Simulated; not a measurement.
# Br5O6K, a composed functional: a self-consistent calculation at fixed positions

Program: an electronic-structure code (development build), plane waves with its own PAW datasets. The cell is a known structure type with other elements put in, at an estimated volume, with no exact symmetry. It was generated, and needn't be a real material.

## Input

Lengths are in Å, energies in eV and positions fractional. Keys for the starting density, mixing and convergence are left out.

```yaml
crystal:
  lattice:
    - [2.83206807, 4.91822166, 0.00090334]
    - [-2.82650942, 4.9150119, -0.00552932]
    - [0.01096961, -0.00455415, 9.65767423]
  atoms:
    - { symbol: Br, position: [0.337162, 0.332403, 0.210897] }
    - { symbol: Br, position: [0.675615, 0.689162, 0.202473] }
    - { symbol: Br, position: [0.318756, 0.35225, 0.793757] }
    - { symbol: Br, position: [0.642976, 0.712903, 0.78919] }
    - { symbol: Br, position: [0.967389, 0.019834, 0.004507] }
    - { symbol: O, position: [0.516636, 0.495641, 0.303691] }
    - { symbol: O, position: [0.517743, 0.984759, 0.308947] }
    - { symbol: O, position: [0.99612, 0.501136, 0.315015] }
    - { symbol: O, position: [0.020228, 0.496146, 0.676509] }
    - { symbol: O, position: [0.503324, 0.959763, 0.674655] }
    - { symbol: O, position: [0.466924, 0.519632, 0.68195] }
    - { symbol: K, position: [0.988385, 0.015585, 0.504043] }
kpoints:
  mp_grid: { grid: [4, 4, 2], shift: [0.0, 0.5, 0.5] }
magnetization:
  spin_polarized: false
scf:
  occupations: { method: gaussian, width: 0.1361 }
  lower_state_search: "off"
hamiltonian:
  pseudopotentials: { kind: paw }
  xc: { exchange: { pbe: 0.1, b88: 0.9 }, correlation: lyp }
basis:
  ecutwfc: 420
```

## Result

- Free energy: -18903.4536 eV per cell, -1575.2878 eV per atom (its zero depends on the PAW datasets)
- Energy extrapolated to zero smearing: -18903.3924 eV per cell
- Valence electrons: 80
- k-points at the start of the run: 16
- Spin: not polarised

Electrons near each atom are the smooth valence density's integral over a sphere (radii in Å: Br 1.40, O 0.95, K 1.40). The spheres may overlap, only waves up to 11 Å⁻¹ are summed, and the values aren't ionic charges.

| Atom | Electrons |
|---|---|
| Br 1 | 6.38 |
| Br 2 | 6.62 |
| Br 3 | 6.37 |
| Br 4 | 6.79 |
| Br 5 | 5.95 |
| O 6 | 5.53 |
| O 7 | 5.63 |
| O 8 | 5.53 |
| O 9 | 5.52 |
| O 10 | 5.72 |
| O 11 | 5.50 |
| K 12 | 7.77 |

Long-wave Fourier components of the smooth valence density, as its integral over the cell times exp(-iG·r), in electrons:

| h k l | d, Å | Re | Im |
|---|---|---|---|
| 0 0 1 | 9.658 | -9.29 | -0.44 |
| 1 1 0 | 4.917 | -9.17 | 0.71 |
| 1 0 0 | 4.907 | -8.24 | 0.66 |
| 0 1 0 | 4.902 | -7.02 | 2.14 |
| 0 0 2 | 4.829 | -25.7 | -2.62 |
| 1 1 -1 | 4.383 | 0.33 | 0.60 |
| 1 1 1 | 4.380 | 0.41 | 1.46 |
| 1 0 1 | 4.377 | 2.85 | 0.67 |
| 0 1 -1 | 4.375 | 2.27 | -0.65 |
| 1 0 -1 | 4.372 | -3.68 | 0.73 |
| 0 1 1 | 4.367 | -1.49 | -0.26 |
| 1 1 -2 | 3.447 | 21.2 | -0.11 |
| 1 0 2 | 3.444 | 20.5 | 1.93 |
| 0 1 -2 | 3.444 | 19.5 | -2.73 |

This state isn't known to be the ground state.
